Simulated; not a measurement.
# HgGeCu2S4, r2SCAN: a self-consistent calculation at fixed positions

Program: an electronic-structure code (development build), plane waves with its own PAW datasets. The cell is a known structure type with other elements put in, then strained and with its atoms displaced. It was generated, and needn't be a real material.

## Input

Lengths are in Å, energies in eV and positions fractional. Keys for the starting density, mixing and convergence are left out.

```yaml
crystal:
  lattice:
    - [0.000945, 5.508878, 0.012145]
    - [5.507315, 0.000945, 0.006124]
    - [2.748171, 2.743093, -5.330127]
  atoms:
    - { symbol: Hg, position: [0.02757, 0.956884, 0.971521] }
    - { symbol: Ge, position: [0.539577, 0.492814, 0.970236] }
    - { symbol: Cu, position: [0.279867, 0.766276, 0.483458] }
    - { symbol: Cu, position: [0.721761, 0.299434, 0.518281] }
    - { symbol: S, position: [0.610486, 0.61228, 0.273073] }
    - { symbol: S, position: [0.396628, 0.86085, 0.731866] }
    - { symbol: S, position: [0.170871, 0.09728, 0.28528] }
    - { symbol: S, position: [0.871923, 0.466596, 0.722879] }
kpoints:
  mp_grid: { grid: [4, 4, 4], shift: [0.0, 0.0, 0.0] }
magnetization:
  spin_polarized: false
scf:
  occupations: { method: tetrahedron }
  lower_state_search: "off"
hamiltonian:
  pseudopotentials: { kind: paw }
  xc: r2scan
basis:
  ecutwfc: 500
```

## Result

- Free energy: -35017.0685 eV per cell, -4377.1336 eV per atom (its zero depends on the PAW datasets)
- Valence electrons: 96
- k-points at the start of the run: 36
- Spin: not polarised

Electrons near each atom are the smooth valence density's integral over a sphere (radii in Å: Hg 1.40, Ge 1.40, Cu 1.40, S 1.32). The spheres may overlap, only waves up to 11 Å⁻¹ are summed, and the values aren't ionic charges.

| Atom | Electrons |
|---|---|
| Hg 1 | 18.72 |
| Ge 2 | 13.34 |
| Cu 3 | 19.27 |
| Cu 4 | 18.64 |
| S 5 | 5.57 |
| S 6 | 5.60 |
| S 7 | 5.47 |
| S 8 | 5.74 |

Long-wave Fourier components of the smooth valence density, as the integral over the cell of the density times exp(-iG·r), in electrons:

| h k l | d, Å | Re | Im |
|---|---|---|---|
| 0 0 1 | 5.339 | -8.85 | 5.38 |
| 1 0 0 | 4.905 | -3.10 | -0.47 |
| 0 1 0 | 4.899 | -0.55 | 7.33 |
| 0 1 1 | 4.890 | 8.37 | 1.17 |
| 1 0 1 | 4.887 | 5.59 | 1.80 |
| 1 1 1 | 3.895 | -6.35 | 10.8 |
| 1 -1 0 | 3.894 | -6.07 | -18.6 |
| 1 1 0 | 3.154 | 50.1 | -17.9 |
| 1 -1 -1 | 3.148 | 46.0 | 4.35 |
| 1 -1 1 | 3.144 | 50.4 | -8.54 |
| 1 1 2 | 3.140 | 51.9 | 11.6 |
| 1 0 -1 | 2.996 | 12.4 | -0.67 |
| 0 1 -1 | 2.993 | 4.14 | 3.53 |
| 0 1 2 | 2.986 | -6.43 | 4.51 |

This state isn't known to be the ground state.
